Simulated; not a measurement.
# Tm2Rh4B4, a composed functional: a self-consistent calculation at fixed positions

Program: an electronic-structure code (development build), plane waves with its own PAW datasets. The cell is a known structure type with other elements put in, then strained and with its atoms displaced. It was generated, and needn't be a real material.

## Input

Lengths are in Å, energies in eV and positions fractional. Keys for the starting density, mixing and convergence are left out.

```yaml
crystal:
  lattice:
    - [4.241332, 2.636602, 0.014208]
    - [4.235797, -2.627749, 0.047024]
    - [-0.101189, -2.597763, -5.483361]
  atoms:
    - { symbol: Tm, position: [0.833421, 0.897796, 0.738148] }
    - { symbol: Tm, position: [0.096728, 0.130667, 0.210131] }
    - { symbol: Rh, position: [0.556478, 0.482232, 0.801023] }
    - { symbol: Rh, position: [0.195937, 0.263884, 0.688319] }
    - { symbol: Rh, position: [0.429531, 0.507547, 0.185084] }
    - { symbol: Rh, position: [0.819053, 0.762974, 0.28914] }
    - { symbol: B, position: [0.490551, 0.871238, 0.983771] }
    - { symbol: B, position: [0.679891, 0.540633, 0.521696] }
    - { symbol: B, position: [0.53068, 0.148671, 0.058945] }
    - { symbol: B, position: [0.290194, 0.497114, 0.491384] }
kpoints:
  mp_grid: { grid: [4, 4, 4], shift: [0.0, 0.0, 0.0] }
magnetization:
  spin_polarized: false
scf:
  occupations: { method: tetrahedron }
  lower_state_search: "off"
hamiltonian:
  pseudopotentials: { kind: paw }
  xc:
    exchange: { pbe: { weight: 1.0, kappa: 0.554, mu: 0.1468 } }
    correlation: lda
basis:
  ecutwfc: 420
```

## Result

- Free energy: -51988.6780 eV per cell, -5198.8678 eV per atom (its zero depends on the PAW datasets)
- Valence electrons: 126
- k-points at the start of the run: 36
- Spin: not polarised

Electrons near each atom are the smooth valence density's integral over a sphere (radii in Å: Tm 1.40, Rh 1.40, B 1.15). The spheres may overlap, only waves up to 11 Å⁻¹ are summed, and the values aren't ionic charges.

| Atom | Electrons |
|---|---|
| Tm 1 | 21.12 |
| Tm 2 | 21.15 |
| Rh 3 | 17.09 |
| Rh 4 | 17.21 |
| Rh 5 | 16.87 |
| Rh 6 | 17.37 |
| B 7 | 3.62 |
| B 8 | 3.31 |
| B 9 | 4.01 |
| B 10 | 3.87 |

Long-wave Fourier components of the smooth valence density, as its integral over the cell times exp(-iG·r), in electrons:

| h k l | d, Å | Re | Im |
|---|---|---|---|
| 0 0 1 | 5.499 | 4.71 | -0.05 |
| 1 1 0 | 4.237 | -0.22 | 5.53 |
| 0 1 0 | 4.173 | -0.46 | -3.01 |
| 1 0 -1 | 4.150 | 1.62 | 4.76 |
| 1 0 0 | 4.142 | 4.57 | 4.04 |
| 0 1 1 | 4.104 | 1.27 | -3.51 |
| 1 1 -1 | 3.398 | 29.8 | -0.74 |
| 1 1 1 | 3.316 | -3.66 | -8.44 |
| 0 1 -1 | 2.868 | -1.65 | -2.45 |
| 1 0 -2 | 2.840 | 4.31 | -0.90 |
| 1 0 1 | 2.833 | -19.4 | -8.01 |
| 0 1 2 | 2.801 | -22.7 | -4.45 |
| 0 0 2 | 2.749 | -54.2 | -13.9 |
| 1 -1 -1 | 2.632 | 1.91 | 0.32 |

This state isn't known to be the ground state.
